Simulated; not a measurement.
# YbPd2Ge2, a composed functional: a self-consistent calculation at fixed positions

Program: an electronic-structure code (development build), plane waves with its own PAW datasets. The cell is a known structure type with other elements put in, at an estimated volume. It was generated, and needn't be a real material.

## Input

Lengths are in Å, energies in eV and positions fractional. Keys for the starting density, mixing and convergence are left out.

```yaml
crystal:
  lattice:
    - [0.0, 4.14025, 0.0]
    - [4.14025, 0.0, 0.0]
    - [2.070125, 2.070125, -4.990426]
  atoms:
    - { symbol: Yb, position: [0.0, 0.0, 0.0] }
    - { symbol: Pd, position: [0.75, 0.25, 0.5] }
    - { symbol: Pd, position: [0.25, 0.75, 0.5] }
    - { symbol: Ge, position: [0.375, 0.375, 0.25] }
    - { symbol: Ge, position: [0.625, 0.625, 0.75] }
kpoints:
  mp_grid: { grid: [5, 5, 4], shift: [0.5, 0.5, 0.0] }
magnetization:
  spin_polarized: false
scf:
  occupations: { method: fermi_dirac, width: 0.0772 }
  lower_state_search: standard
hamiltonian:
  pseudopotentials: { kind: paw }
  xc: { exchange: r2scan, correlation: pbe }
basis:
  ecutwfc: 500
```

## Result

- Free energy: -36382.3720 eV per cell, -7276.4744 eV per atom (its zero depends on the PAW datasets)
- Energy extrapolated to zero smearing: -36382.3148 eV per cell
- Valence electrons: 88
- k-points at the start of the run: 33
- Spin: not polarised

Electrons near each atom are the smooth valence density's integral over a sphere (radii in Å: Yb 1.40, Pd 1.40, Ge 1.40). The spheres may overlap, only waves up to 11 Å⁻¹ are summed, and the values aren't ionic charges.

| Atom | Electrons |
|---|---|
| Yb 1 | 22.05 |
| Pd 2 | 17.71 |
| Pd 3 | 17.71 |
| Ge 4 | 13.46 |
| Ge 5 | 13.46 |

Long-wave Fourier components of the smooth valence density, as its integral over the cell times exp(-iG·r), in electrons:

| h k l | d, Å | Re | Im |
|---|---|---|---|
| 0 0 1 | 4.990 | -10.1 | 0.00 |
| 0 1 0 | 3.824 | 3.09 | 0.00 |
| 0 1 1 | 3.824 | 3.09 | 0.00 |
| 1 0 0 | 3.824 | 3.09 | 0.00 |
| 1 0 1 | 3.824 | 3.09 | 0.00 |
| 1 1 1 | 2.928 | 12.3 | 0.00 |
| 1 -1 0 | 2.928 | 12.3 | 0.00 |
| 0 1 2 | 2.593 | 27.4 | 0.00 |
| 0 1 -1 | 2.593 | 27.4 | 0.00 |
| 1 0 2 | 2.593 | 27.4 | 0.00 |
| 1 0 -1 | 2.593 | 27.4 | 0.00 |
| 1 1 0 | 2.525 | 34.6 | 0.00 |
| 1 1 2 | 2.525 | 34.6 | 0.00 |
| 1 -1 1 | 2.525 | 34.6 | 0.00 |

This state isn't known to be the ground state.
